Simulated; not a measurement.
# Te2K2H2, HSE06: a self-consistent calculation at fixed positions

Program: an electronic-structure code (development build), plane waves with its own PAW datasets. The cell is a known structure type with other elements put in, then strained and with its atoms displaced. It was generated, and needn't be a real material.

## Input

Lengths are in Å, energies in eV and positions fractional. Keys for the starting density, mixing and convergence are left out.

```yaml
crystal:
  lattice:
    - [4.58253, 0.001118, -0.05822]
    - [0.001116, 4.567593, 0.02591]
    - [1.738837, 0.043591, 7.575936]
  atoms:
    - { symbol: Te, position: [0.913518, 0.285407, 0.235223] }
    - { symbol: Te, position: [0.064344, 0.746157, 0.784051] }
    - { symbol: K, position: [0.508915, 0.221476, 0.826277] }
    - { symbol: K, position: [0.519113, 0.74572, 0.154153] }
    - { symbol: H, position: [0.646972, 0.236427, 0.388843] }
    - { symbol: H, position: [0.334846, 0.763892, 0.600301] }
kpoints:
  mp_grid: { grid: [2, 2, 1], shift: [0, 0, 0] }
magnetization:
  spin_polarized: false
scf:
  occupations: { method: fermi_dirac }
hamiltonian:
  pseudopotentials: { kind: paw }
  xc: hse06
basis:
  ecutwfc: 420
```

## Result

The hybrid ran on the mesh above. Its free energy and density were then corrected to a 4×4×3 mesh, by adding the change that a PBE run showed between the two meshes.

- Free energy: -17079.5611 eV per cell, -2846.5935 eV per atom (its zero depends on the PAW datasets)
- Valence electrons: 52
- k-points at the start of the run: 4
- Spin: not polarised

Electrons near each atom are the smooth valence density's integral over a sphere (radii in Å: Te 1.40, K 1.40, H 0.66). The spheres may overlap, only waves up to 11 Å⁻¹ are summed, and the values aren't ionic charges.

| Atom | Electrons |
|---|---|
| Te 1 | 14.42 |
| Te 2 | 14.30 |
| K 3 | 7.90 |
| K 4 | 7.91 |
| H 5 | 0.74 |
| H 6 | 0.65 |

Long-wave Fourier components of the smooth valence density, as its integral over the cell times exp(-iG·r), in electrons:

| h k l | d, Å | Re | Im |
|---|---|---|---|
| 0 0 1 | 7.597 | 11.2 | 0.17 |
| 0 1 0 | 4.567 | -1.90 | 0.39 |
| 1 0 0 | 4.479 | 8.18 | 2.66 |
| 1 0 1 | 4.274 | 9.39 | 0.41 |
| 0 1 1 | 3.934 | -12.9 | 5.42 |
| 0 1 -1 | 3.895 | 12.9 | -1.29 |
| 0 0 2 | 3.799 | -26.9 | 1.98 |
| 1 0 -1 | 3.545 | -13.1 | 0.07 |
| 1 0 2 | 3.256 | -10.0 | 0.75 |
| 1 -1 0 | 3.201 | -12.7 | -1.87 |
| 1 1 0 | 3.195 | 6.80 | -0.22 |
| 1 1 1 | 3.128 | -26.5 | 0.72 |
| 1 -1 1 | 3.114 | 22.9 | 0.49 |
| 0 1 2 | 2.937 | 6.13 | 2.67 |

This state isn't known to be the ground state.
